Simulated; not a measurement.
# Ru4Eu2, PBE: a self-consistent calculation at fixed positions

Program: an electronic-structure code (development build), plane waves with its own PAW datasets. The cell is disordered. It was generated, and needn't be a real material.

## Input

Lengths are in Å, energies in eV and positions fractional. Keys for the starting density, mixing and convergence are left out.

```yaml
crystal:
  lattice:
    - [4.252309, -0.895196, -0.433177]
    - [0.883006, 5.732605, 0.315622]
    - [0.268896, 0.096614, 5.234003]
  atoms:
    - { symbol: Ru, position: [0.025489, 0.082227, 0.731356] }
    - { symbol: Ru, position: [0.510357, 0.766357, 0.896381] }
    - { symbol: Ru, position: [0.537644, 0.300679, 0.792788] }
    - { symbol: Ru, position: [0.156186, 0.411516, 0.116601] }
    - { symbol: Eu, position: [0.617345, 0.107733, 0.290411] }
    - { symbol: Eu, position: [0.764422, 0.618349, 0.427013] }
kpoints:
  mp_grid: { grid: [4, 3, 4], shift: [0.0, 0.5, 0.0] }
magnetization:
  spin_polarized: false
scf:
  occupations: { method: fermi_dirac }
  lower_state_search: "off"
hamiltonian:
  pseudopotentials: { kind: paw }
  xc: pbe
basis:
  ecutwfc: 420
```

## Result

- Free energy: -41031.5056 eV per cell, -6838.5843 eV per atom (its zero depends on the PAW datasets)
- Energy extrapolated to zero smearing: -41030.7780 eV per cell
- Valence electrons: 98
- k-points at the start of the run: 26
- Spin: not polarised

Electrons near each atom are the smooth valence density's integral over a sphere (radii in Å: Ru 1.40, Eu 1.40). The spheres may overlap, only waves up to 11 Å⁻¹ are summed, and the values aren't ionic charges.

| Atom | Electrons |
|---|---|
| Ru 1 | 14.94 |
| Ru 2 | 14.86 |
| Ru 3 | 15.19 |
| Ru 4 | 15.00 |
| Eu 5 | 15.00 |
| Eu 6 | 14.93 |

Long-wave Fourier components of the smooth valence density, as its integral over the cell times exp(-iG·r), in electrons:

| h k l | d, Å | Re | Im |
|---|---|---|---|
| 0 1 0 | 5.781 | -2.03 | -12.8 |
| 0 0 1 | 5.219 | 6.97 | 6.12 |
| 1 0 0 | 4.354 | -13.5 | 12.3 |
| 0 1 1 | 4.032 | -1.57 | 6.24 |
| 0 1 -1 | 3.733 | -4.64 | -11.4 |
| 1 -1 0 | 3.575 | 6.22 | 6.86 |
| 1 0 -1 | 3.426 | -11.5 | -13.8 |
| 1 1 0 | 3.389 | -7.09 | -0.31 |
| 1 0 1 | 3.267 | -2.34 | -18.7 |
| 1 -1 -1 | 3.078 | -8.11 | 2.19 |
| 0 2 0 | 2.890 | -5.03 | -10.5 |
| 1 1 1 | 2.852 | 11.7 | 22.4 |
| 1 -1 1 | 2.836 | -0.49 | 33.0 |
| 1 1 -1 | 2.832 | -12.7 | -19.0 |

This state isn't known to be the ground state.
